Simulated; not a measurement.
# Se6Rb2Hf2Ag2, PBE: a self-consistent calculation at fixed positions

Program: an electronic-structure code (development build), plane waves with its own PAW datasets. The cell is a known structure type with other elements put in, then strained and with its atoms displaced. It was generated, and needn't be a real material.

## Input

Lengths are in Å, energies in eV and positions fractional. Keys for the starting density, mixing and convergence are left out.

```yaml
crystal:
  lattice:
    - [8.846674, 0.017918, -0.0541]
    - [0.008398, 4.0794, -0.026159]
    - [-3.974713, -0.07068, 9.906385]
  atoms:
    - { symbol: Se, position: [0.088339, 0.745613, 0.867033] }
    - { symbol: Se, position: [0.907248, 0.2576, 0.126088] }
    - { symbol: Rb, position: [0.747868, 0.264394, 0.70919] }
    - { symbol: Rb, position: [0.25246, 0.765253, 0.294078] }
    - { symbol: Se, position: [0.454537, 0.25717, 0.12546] }
    - { symbol: Se, position: [0.555147, 0.762994, 0.871417] }
    - { symbol: Hf, position: [0.702898, 0.742665, 0.16539] }
    - { symbol: Hf, position: [0.301307, 0.265716, 0.841239] }
    - { symbol: Se, position: [0.724622, 0.764049, 0.431579] }
    - { symbol: Se, position: [0.269317, 0.245861, 0.562996] }
    - { symbol: Ag, position: [0.090189, 0.777351, 0.604586] }
    - { symbol: Ag, position: [0.917426, 0.28502, 0.401418] }
kpoints:
  mp_grid: { grid: [3, 5, 2], shift: [0.0, 0.0, 0.0] }
magnetization:
  spin_polarized: false
scf:
  occupations: { method: fermi_dirac }
  lower_state_search: "off"
hamiltonian:
  pseudopotentials: { kind: paw }
  xc: pbe
basis:
  ecutwfc: 420
```

## Result

- Free energy: -85984.5880 eV per cell, -7165.3823 eV per atom (its zero depends on the PAW datasets)
- Energy extrapolated to zero smearing: -85984.5841 eV per cell
- Valence electrons: 204
- k-points at the start of the run: 16
- Spin: not polarised

Electrons near each atom are the smooth valence density's integral over a sphere (radii in Å: Se 1.40, Rb 1.40, Hf 1.40, Ag 1.40). The spheres may overlap, only waves up to 11 Å⁻¹ are summed, and the values aren't ionic charges.

| Atom | Electrons |
|---|---|
| Se 1 | 14.95 |
| Se 2 | 14.94 |
| Rb 3 | 7.45 |
| Rb 4 | 7.45 |
| Se 5 | 15.01 |
| Se 6 | 14.98 |
| Hf 7 | 23.58 |
| Hf 8 | 23.55 |
| Se 9 | 14.97 |
| Se 10 | 14.97 |
| Ag 11 | 18.00 |
| Ag 12 | 17.98 |

Long-wave Fourier components of the smooth valence density, as its integral over the cell times exp(-iG·r), in electrons:

| h k l | d, Å | Re | Im |
|---|---|---|---|
| 0 0 1 | 9.881 | 6.89 | 0.24 |
| 1 0 0 | 8.190 | 8.08 | 0.62 |
| 1 0 -1 | 7.954 | -83.0 | 0.47 |
| 1 0 1 | 5.385 | 20.6 | 1.71 |
| 1 0 -2 | 5.185 | -3.04 | -0.93 |
| 0 0 2 | 4.941 | -4.87 | 1.24 |
| 2 0 -1 | 4.420 | -2.18 | 1.03 |
| 2 0 0 | 4.095 | -23.6 | -1.69 |
| 0 1 0 | 4.079 | -2.68 | 0.16 |
| 2 0 -2 | 3.977 | 13.2 | 1.95 |
| 0 1 -1 | 3.788 | -3.19 | -3.45 |
| 0 1 1 | 3.754 | -1.94 | 1.62 |
| 1 0 2 | 3.662 | 21.2 | -2.10 |
| 1 -1 0 | 3.653 | 29.2 | -1.98 |

This state isn't known to be the ground state.
